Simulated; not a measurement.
# SCH2, PBE: a self-consistent calculation at fixed positions

Program: an electronic-structure code (development build), plane waves with its own PAW datasets. The system is an isolated atom, molecule or cluster in a periodic box.

## Input

Lengths are in Å, energies in eV and positions fractional. Keys for the starting density, mixing and convergence are left out.

```yaml
crystal:
  lattice:
    - [10.955725, 0.0, 0.0]
    - [0.0, 11.904546, 0.0]
    - [0.0, 0.0, 12.554232]
  atoms:
    - { symbol: S, position: [0.505867273, 0.43216261, 0.590201946] }
    - { symbol: C, position: [0.506494724, 0.48365781, 0.47580825] }
    - { symbol: H, position: [0.530409925, 0.432232457, 0.409798054] }
    - { symbol: H, position: [0.469590075, 0.56783739, 0.462645989] }
kpoints:
  mp_grid: { grid: [1, 1, 1], shift: [0.0, 0.0, 0.0] }
magnetization:
  spin_polarized: false
scf:
  occupations: { method: fermi_dirac }
  lower_state_search: "off"
hamiltonian:
  pseudopotentials: { kind: paw }
  xc: pbe
basis:
  ecutwfc: 420
```

## Result

- Free energy: -1183.6030 eV per cell, -295.9007 eV per atom (its zero depends on the PAW datasets)
- Energy extrapolated to zero smearing: -1183.6029 eV per cell
- Valence electrons: 12
- k-points at the start of the run: 1
- Spin: not polarised

Electrons near each atom are the smooth valence density's integral over a sphere (radii in Å: S 1.32, C 1.06, H 0.66). The spheres may overlap, only waves up to 11 Å⁻¹ are summed, and the values aren't ionic charges.

| Atom | Electrons |
|---|---|
| S 1 | 5.71 |
| C 2 | 4.45 |
| H 3 | 0.90 |
| H 4 | 0.87 |

Long-wave Fourier components of the smooth valence density, as its integral over the cell times exp(-iG·r), in electrons:

| h k l | d, Å | Re | Im |
|---|---|---|---|
| 0 0 1 | 12.554 | -10.4 | 1.87 |
| 0 1 0 | 11.905 | -10.8 | -2.78 |
| 1 0 0 | 10.956 | -11.3 | 0.37 |
| 0 1 1 | 8.638 | 10.4 | 0.75 |
| 0 1 -1 | 8.638 | 8.32 | 3.79 |
| 1 0 1 | 8.255 | 9.81 | -2.04 |
| 1 0 -1 | 8.255 | 9.87 | 1.41 |
| 1 1 0 | 8.062 | 10.4 | 2.29 |
| 1 -1 0 | 8.062 | 9.92 | -2.93 |
| 1 1 1 | 6.783 | -10.0 | -0.46 |
| 1 1 -1 | 6.783 | -8.13 | -3.27 |
| 1 -1 1 | 6.783 | -7.67 | 3.80 |
| 1 -1 -1 | 6.783 | -9.62 | 1.01 |
| 0 0 2 | 6.277 | 6.61 | -2.37 |

This state isn't known to be the ground state.
